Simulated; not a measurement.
# Cl6Ru2, PBEsol: a self-consistent calculation at fixed positions

Program: an electronic-structure code (development build), plane waves with its own PAW datasets. The cell matches entry 1539543 of the Crystallography Open Database, at 1.015 times its volume per atom.

## Input

Lengths are in Å, energies in eV and positions fractional. Keys for the starting density, mixing and convergence are left out.

```yaml
crystal:
  lattice:
    - [6.154641, 0.0, 0.0]
    - [-3.077321, 5.33008, 0.0]
    - [0.0, 0.0, 5.680357]
  atoms:
    - { symbol: Cl, position: [0.31, 0.0, 0.25] }
    - { symbol: Cl, position: [0.31, 0.31, 0.75] }
    - { symbol: Cl, position: [0.0, 0.31, 0.25] }
    - { symbol: Cl, position: [0.69, 0.0, 0.75] }
    - { symbol: Cl, position: [0.69, 0.69, 0.25] }
    - { symbol: Cl, position: [0.0, 0.69, 0.75] }
    - { symbol: Ru, position: [0.0, 0.0, 0.0], spin: 2, spin_axis: [-0.00344, -0.93326, 0.35919] }
    - { symbol: Ru, position: [0.0, 0.0, 0.5], spin: 2, spin_axis: [-0.69637, -0.67281, 0.24979] }
kpoints:
  mp_grid: { grid: [4, 4, 3], shift: [0.0, 0.0, 0.5] }
magnetization:
  noncollinear: true
  spin_orbit: false
scf:
  occupations: { method: fermi_dirac, width: 0.0812 }
hamiltonian:
  pseudopotentials: { kind: paw }
  xc: pbesol
basis:
  ecutwfc: 420
```

## Result

- Free energy: -18002.3409 eV per cell, -2250.2926 eV per atom (its zero depends on the PAW datasets)
- Energy extrapolated to zero smearing: -18002.2869 eV per cell
- Valence electrons: 74
- k-points at the start of the run: 8
- Spin: spinor wavefunctions, with every site's spin moment under 0.01 μB

Electrons near each atom are the smooth valence density's integral over a sphere (radii in Å: Cl 1.28, Ru 1.40). The spheres may overlap, only waves up to 11 Å⁻¹ are summed, and the values aren't ionic charges.

| Atom | Electrons |
|---|---|
| Cl 1 | 6.21 |
| Cl 2 | 6.21 |
| Cl 3 | 6.21 |
| Cl 4 | 6.21 |
| Cl 5 | 6.21 |
| Cl 6 | 6.21 |
| Ru 7 | 15.23 |
| Ru 8 | 15.23 |

Long-wave Fourier components of the smooth valence density, as the integral over the cell of the density times exp(-iG·r), in electrons:

| h k l | d, Å | Re | Im |
|---|---|---|---|
| 0 1 0 | 5.330 | 29.5 | 0.00 |
| 1 0 0 | 5.330 | 29.5 | 0.00 |
| 1 -1 0 | 5.330 | 29.5 | 0.00 |
| 1 1 0 | 3.077 | 9.16 | 0.00 |
| 1 -2 0 | 3.077 | 9.16 | 0.00 |
| 2 -1 0 | 3.077 | 9.16 | 0.00 |
| 0 0 2 | 2.840 | -1.03 | 0.00 |
| 1 1 1 | 2.706 | -14.8 | 0.00 |
| 1 1 -1 | 2.706 | 14.8 | 0.00 |
| 1 -2 1 | 2.706 | -14.8 | 0.00 |
| 1 -2 -1 | 2.706 | 14.8 | 0.00 |
| 2 -1 1 | 2.706 | 14.8 | 0.00 |
| 2 -1 -1 | 2.706 | -14.8 | 0.00 |
| 0 2 0 | 2.665 | 14.0 | 0.00 |

This state isn't known to be the ground state.
